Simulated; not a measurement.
# O6CaBa2W, PBE: a self-consistent calculation at fixed positions

Program: an electronic-structure code (development build), plane waves with its own PAW datasets. The cell is strained, with displaced atoms. It was generated, and needn't be a real material.

## Input

Lengths are in Å, energies in eV and positions fractional. Keys for the starting density, mixing and convergence are left out.

```yaml
crystal:
  lattice:
    - [0.032851, 6.032186, 0.004672]
    - [5.956586, 0.032851, -0.039797]
    - [3.022895, 3.029211, -4.243737]
  atoms:
    - { symbol: O, position: [0.288295, 0.216746, 0.99953] }
    - { symbol: O, position: [0.202044, 0.723695, 0.99154] }
    - { symbol: O, position: [0.688584, 0.777052, 0.02917] }
    - { symbol: O, position: [0.785913, 0.28318, 0.993346] }
    - { symbol: Ca, position: [0.48756, 0.495426, 0.009482] }
    - { symbol: Ba, position: [0.759078, 0.243006, 0.497247] }
    - { symbol: Ba, position: [0.246127, 0.749535, 0.512585] }
    - { symbol: W, position: [0.004411, 0.006857, 0.011147] }
    - { symbol: O, position: [0.216641, 0.220062, 0.548484] }
    - { symbol: O, position: [0.796934, 0.792334, 0.424171] }
kpoints:
  mp_grid: { grid: [4, 4, 4], shift: [0.0, 0.0, 0.5] }
magnetization:
  spin_polarized: false
scf:
  occupations: { method: cold, width: 0.0572 }
  lower_state_search: "off"
hamiltonian:
  pseudopotentials: { kind: paw }
  xc: pbe
basis:
  ecutwfc: 420
```

## Result

- Free energy: -27516.7937 eV per cell, -2751.6794 eV per atom (its zero depends on the PAW datasets)
- Energy extrapolated to zero smearing: -27516.7937 eV per cell
- Valence electrons: 80
- k-points at the start of the run: 32
- Spin: not polarised

Electrons near each atom are the smooth valence density's integral over a sphere (radii in Å: O 0.95, Ca 1.40, Ba 1.40, W 1.40). The spheres may overlap, only waves up to 11 Å⁻¹ are summed, and the values aren't ionic charges.

| Atom | Electrons |
|---|---|
| O 1 | 5.66 |
| O 2 | 5.66 |
| O 3 | 5.61 |
| O 4 | 5.65 |
| Ca 5 | 8.99 |
| Ba 6 | 7.36 |
| Ba 7 | 7.38 |
| W 8 | 13.01 |
| O 9 | 5.69 |
| O 10 | 5.83 |

Long-wave Fourier components of the smooth valence density, as the integral over the cell of the density times exp(-iG·r), in electrons:

| h k l | d, Å | Re | Im |
|---|---|---|---|
| 1 0 0 | 4.914 | 5.41 | -1.18 |
| 1 0 1 | 4.906 | 4.73 | -0.62 |
| 0 1 1 | 4.899 | 4.49 | -0.97 |
| 0 1 0 | 4.838 | 5.37 | -0.68 |
| 1 1 1 | 4.261 | 14.9 | -0.10 |
| 0 0 1 | 4.226 | 17.1 | -2.04 |
| 1 -1 0 | 4.215 | 14.9 | 0.79 |
| 2 0 1 | 3.016 | 13.1 | -2.20 |
| 1 1 2 | 3.013 | 9.97 | -1.02 |
| 1 -1 -1 | 3.000 | 9.70 | 2.90 |
| 1 1 0 | 2.988 | 10.7 | 0.10 |
| 0 2 1 | 2.978 | 11.9 | -0.55 |
| 1 -1 1 | 2.969 | 10.4 | -2.87 |
| 2 1 2 | 2.578 | 8.35 | -0.98 |

This state isn't known to be the ground state.
